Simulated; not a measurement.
# LiS, a composed functional: a self-consistent calculation at fixed positions

Program: an electronic-structure code (development build), plane waves with its own PAW datasets. The system is an isolated atom, molecule or cluster in a periodic box.

## Input

Lengths are in Å, energies in eV and positions fractional. Keys for the starting density, mixing and convergence are left out.

```yaml
crystal:
  lattice:
    - [11.745898, 0.0, 0.0]
    - [0.0, 11.37579, 0.0]
    - [0.0, 0.0, 11.217357]
  atoms:
    - { symbol: Li, position: [0.058614, 0.973447, 0.810553] }
    - { symbol: S, position: [0.97922, 0.21011, 0.7542] }
kpoints:
  mp_grid: { grid: [1, 1, 1], shift: [0.0, 0.0, 0.0] }
magnetization:
  spin_polarized: false
scf:
  occupations: { method: gaussian, width: 0.0124 }
  lower_state_search: "off"
hamiltonian:
  pseudopotentials: { kind: paw }
  xc: { exchange: r2scan, correlation: pbesol }
basis:
  ecutwfc: 500
```

## Result

- Free energy: -1111.3695 eV per cell, -555.6848 eV per atom (its zero depends on the PAW datasets)
- Energy extrapolated to zero smearing: -1111.3639 eV per cell
- Valence electrons: 9
- k-points at the start of the run: 1
- Spin: not polarised

Electrons near each atom are the smooth valence density's integral over a sphere (radii in Å: Li 1.40, S 1.32). The spheres may overlap, only waves up to 11 Å⁻¹ are summed, and the values aren't ionic charges.

| Atom | Electrons |
|---|---|
| Li 1 | 2.11 |
| S 2 | 4.95 |

Long-wave Fourier components of the smooth valence density, as its integral over the cell times exp(-iG·r), in electrons:

| h k l | d, Å | Re | Im |
|---|---|---|---|
| 1 0 0 | 11.746 | 8.32 | 0.02 |
| 0 1 0 | 11.376 | 3.84 | -5.76 |
| 0 0 1 | 11.217 | 0.99 | 8.31 |
| 1 1 0 | 8.172 | 4.34 | -5.91 |
| 1 -1 0 | 8.172 | 2.74 | 4.78 |
| 1 0 1 | 8.112 | 0.88 | 7.44 |
| 1 0 -1 | 8.112 | 0.94 | -7.96 |
| 0 1 1 | 7.987 | 6.18 | 3.45 |
| 0 1 -1 | 7.987 | -4.52 | -3.59 |
| 1 1 1 | 6.605 | 6.30 | 3.68 |
| 1 1 -1 | 6.605 | -4.67 | -4.32 |
| 1 -1 1 | 6.605 | -3.75 | 2.31 |
| 1 -1 -1 | 6.605 | 5.17 | -2.70 |
| 2 0 0 | 5.873 | 6.59 | -0.09 |

This state isn't known to be the ground state.
